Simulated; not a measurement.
# SrFe2As2P, r2SCAN: a self-consistent calculation at fixed positions

Program: an electronic-structure code (development build), plane waves with its own PAW datasets. The cell is a crystal's, with a point defect. It was generated, and needn't be a real material.

## Input

Lengths are in Å, energies in eV and positions fractional. Keys for the starting density, mixing and convergence are left out.

```yaml
crystal:
  lattice:
    - [-2.907408, 2.883849, 0.035251]
    - [0.163969, 3.128186, 6.508233]
    - [2.941249, 2.918064, 0.168668]
  atoms:
    - { symbol: Sr, position: [0.964686, 0.013947, 0.00043] }
    - { symbol: Fe, position: [0.751711, 0.522706, 0.219224] }
    - { symbol: Fe, position: [0.222832, 0.516239, 0.721743] }
    - { symbol: As, position: [0.624801, 0.709564, 0.618546] }
    - { symbol: As, position: [0.366075, 0.272254, 0.340555] }
    - { symbol: P, position: [0.488955, 0.96219, 0.632386] }
kpoints:
  mp_grid: { grid: [5, 3, 5], shift: [0.5, 0.0, 0.0] }
magnetization:
  spin_polarized: false
scf:
  occupations: { method: fermi_dirac, width: 0.1031 }
  lower_state_search: "off"
hamiltonian:
  pseudopotentials: { kind: paw }
  xc: r2scan
total_charge: -1
basis:
  ecutwfc: 500
```

## Result

- Free energy: -22997.5988 eV per cell, -3832.9331 eV per atom (its zero depends on the PAW datasets)
- Energy extrapolated to zero smearing: -22997.4984 eV per cell
- Valence electrons: 78
- k-points at the start of the run: 38
- Spin: not polarised

Electrons near each atom are the smooth valence density's integral over a sphere (radii in Å: Sr 1.40, Fe 1.40, As 1.40, P 1.39). The spheres may overlap, only waves up to 11 Å⁻¹ are summed, and the values aren't ionic charges.

| Atom | Electrons |
|---|---|
| Sr 1 | 8.28 |
| Fe 2 | 15.74 |
| Fe 3 | 15.77 |
| As 4 | 15.27 |
| As 5 | 14.62 |
| P 6 | 6.54 |

Long-wave Fourier components of the smooth valence density, as its integral over the cell times exp(-iG·r), in electrons:

| h k l | d, Å | Re | Im |
|---|---|---|---|
| 0 1 0 | 6.389 | -22.7 | 3.56 |
| 0 1 1 | 4.030 | -10.4 | -1.54 |
| 1 1 0 | 3.920 | -13.0 | -1.06 |
| 1 0 0 | 3.879 | -10.5 | 0.84 |
| 0 0 1 | 3.841 | -10.4 | 0.24 |
| 0 2 0 | 3.195 | 10.6 | -7.91 |
| 0 2 1 | 3.096 | 19.8 | 4.37 |
| 1 2 0 | 2.979 | 24.1 | 1.34 |
| 1 -1 0 | 2.926 | 17.6 | 0.85 |
| 1 0 -1 | 2.922 | 2.63 | 2.83 |
| 1 1 1 | 2.895 | 2.80 | 0.66 |
| 0 1 -1 | 2.852 | 20.0 | -2.97 |
| 1 2 1 | 2.710 | 21.9 | -1.18 |
| 1 -1 -1 | 2.704 | 24.0 | 2.91 |

This state isn't known to be the ground state.
